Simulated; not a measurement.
# K, B3LYP: a self-consistent calculation at fixed positions

Program: an electronic-structure code (development build), plane waves with its own PAW datasets. The system is an isolated atom, molecule or cluster in a periodic box.

## Input

Lengths are in Å, energies in eV and positions fractional. Keys for the starting density, mixing and convergence are left out.

```yaml
crystal:
  lattice:
    - [8.617337, 0.0, 0.0]
    - [0.0, 8.668728, 0.0]
    - [0.0, 0.0, 8.927867]
  atoms:
    - { symbol: K, position: [0.5, 0.5, 0.5], spin: 1.0 }
kpoints:
  mp_grid: { grid: [1, 1, 1], shift: [0, 0, 0] }
magnetization:
  spin_polarized: true
scf:
  occupations: { method: fermi_dirac }
hamiltonian:
  pseudopotentials: { kind: paw }
  xc: b3lyp
basis:
  ecutwfc: 420
```

## Result

- Free energy: -1543.4171 eV per cell, -1543.4171 eV per atom (its zero depends on the PAW datasets)
- Energy extrapolated to zero smearing: -1543.4156 eV per cell
- Valence electrons: 9
- k-points at the start of the run: 1
- Spin: collinear
- Total spin moment of the cell: about 1.0 μB

Electrons near each atom are the smooth valence density's integral over a sphere (radii in Å: K 1.40). The spheres may overlap, only waves up to 11 Å⁻¹ are summed, and the values aren't ionic charges. The spin moments are the program's own, from other spheres that don't overlap.

| Atom | Electrons | Spin moment, μB |
|---|---|---|
| K 1 | 7.78 | 0.83 |

Long-wave Fourier components of the smooth valence density, as its integral over the cell times exp(-iG·r), in electrons:

| h k l | d, Å | Re | Im |
|---|---|---|---|
| 0 0 1 | 8.928 | -8.07 | 0.00 |
| 0 1 0 | 8.669 | -8.01 | 0.00 |
| 1 0 0 | 8.617 | -8.00 | 0.00 |
| 0 1 1 | 6.219 | 7.39 | 0.00 |
| 0 1 -1 | 6.219 | 7.39 | 0.00 |
| 1 0 1 | 6.200 | 7.39 | 0.00 |
| 1 0 -1 | 6.200 | 7.39 | 0.00 |
| 1 1 0 | 6.112 | 7.34 | 0.00 |
| 1 -1 0 | 6.112 | 7.34 | 0.00 |
| 1 1 1 | 5.043 | -6.87 | 0.00 |
| 1 1 -1 | 5.043 | -6.87 | 0.00 |
| 1 -1 1 | 5.043 | -6.87 | 0.00 |
| 1 -1 -1 | 5.043 | -6.87 | 0.00 |
| 0 0 2 | 4.464 | 6.55 | 0.00 |

This state isn't known to be the ground state.
